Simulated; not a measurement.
# NaCrSe2, PBE: a self-consistent calculation at fixed positions

Program: an electronic-structure code (development build), plane waves with its own PAW datasets. The cell is strained, with displaced atoms. It was generated, and needn't be a real material.

## Input

Lengths are in Å, energies in eV and positions fractional. Keys for the starting density, mixing and convergence are left out.

```yaml
crystal:
  lattice:
    - [1.879363, 3.291503, 0.000624]
    - [-1.856505, 3.278307, 0.020192]
    - [-0.042986, -2.168216, 6.881896]
  atoms:
    - { symbol: Na, position: [0.454635, 0.574272, 0.535422] }
    - { symbol: Cr, position: [0.062704, 0.954743, 0.979428] }
    - { symbol: Se, position: [0.28075, 0.28476, 0.851292] }
    - { symbol: Se, position: [0.7367, 0.685893, 0.216871] }
kpoints:
  mp_grid: { grid: [6, 6, 3], shift: [0.5, 0.0, 0.5] }
magnetization:
  spin_polarized: false
scf:
  occupations: { method: fermi_dirac }
  lower_state_search: "off"
hamiltonian:
  pseudopotentials: { kind: paw }
  xc: pbe
basis:
  ecutwfc: 420
```

## Result

- Free energy: -15803.6003 eV per cell, -3950.9001 eV per atom (its zero depends on the PAW datasets)
- Energy extrapolated to zero smearing: -15803.5212 eV per cell
- Valence electrons: 55
- k-points at the start of the run: 54
- Spin: not polarised

Electrons near each atom are the smooth valence density's integral over a sphere (radii in Å: Na 1.40, Cr 1.40, Se 1.40). The spheres may overlap, only waves up to 11 Å⁻¹ are summed, and the values aren't ionic charges.

| Atom | Electrons |
|---|---|
| Na 1 | 8.24 |
| Cr 2 | 13.58 |
| Se 3 | 15.37 |
| Se 4 | 14.99 |

Long-wave Fourier components of the smooth valence density, as the integral over the cell of the density times exp(-iG·r), in electrons:

| h k l | d, Å | Re | Im |
|---|---|---|---|
| 0 0 1 | 6.888 | 16.4 | 0.85 |
| 0 0 2 | 3.444 | 1.74 | 6.17 |
| 1 1 -1 | 3.241 | 3.32 | -2.47 |
| 1 0 0 | 3.215 | -0.62 | -5.54 |
| 0 1 0 | 3.204 | -3.61 | 5.21 |
| 1 1 0 | 3.136 | -3.94 | -3.04 |
| 1 0 -1 | 3.112 | -6.97 | -5.00 |
| 0 1 -1 | 3.079 | -5.04 | -6.82 |
| 1 1 -2 | 2.764 | 31.4 | 6.97 |
| 0 1 1 | 2.759 | 28.2 | -2.39 |
| 1 0 1 | 2.748 | 31.6 | -6.56 |
| 1 1 1 | 2.580 | -12.0 | 5.20 |
| 1 0 -2 | 2.566 | -9.75 | -13.9 |
| 0 1 -2 | 2.534 | -6.38 | -4.50 |

This state isn't known to be the ground state. Spin polarisation was switched off, and a magnetic state may lie much lower.
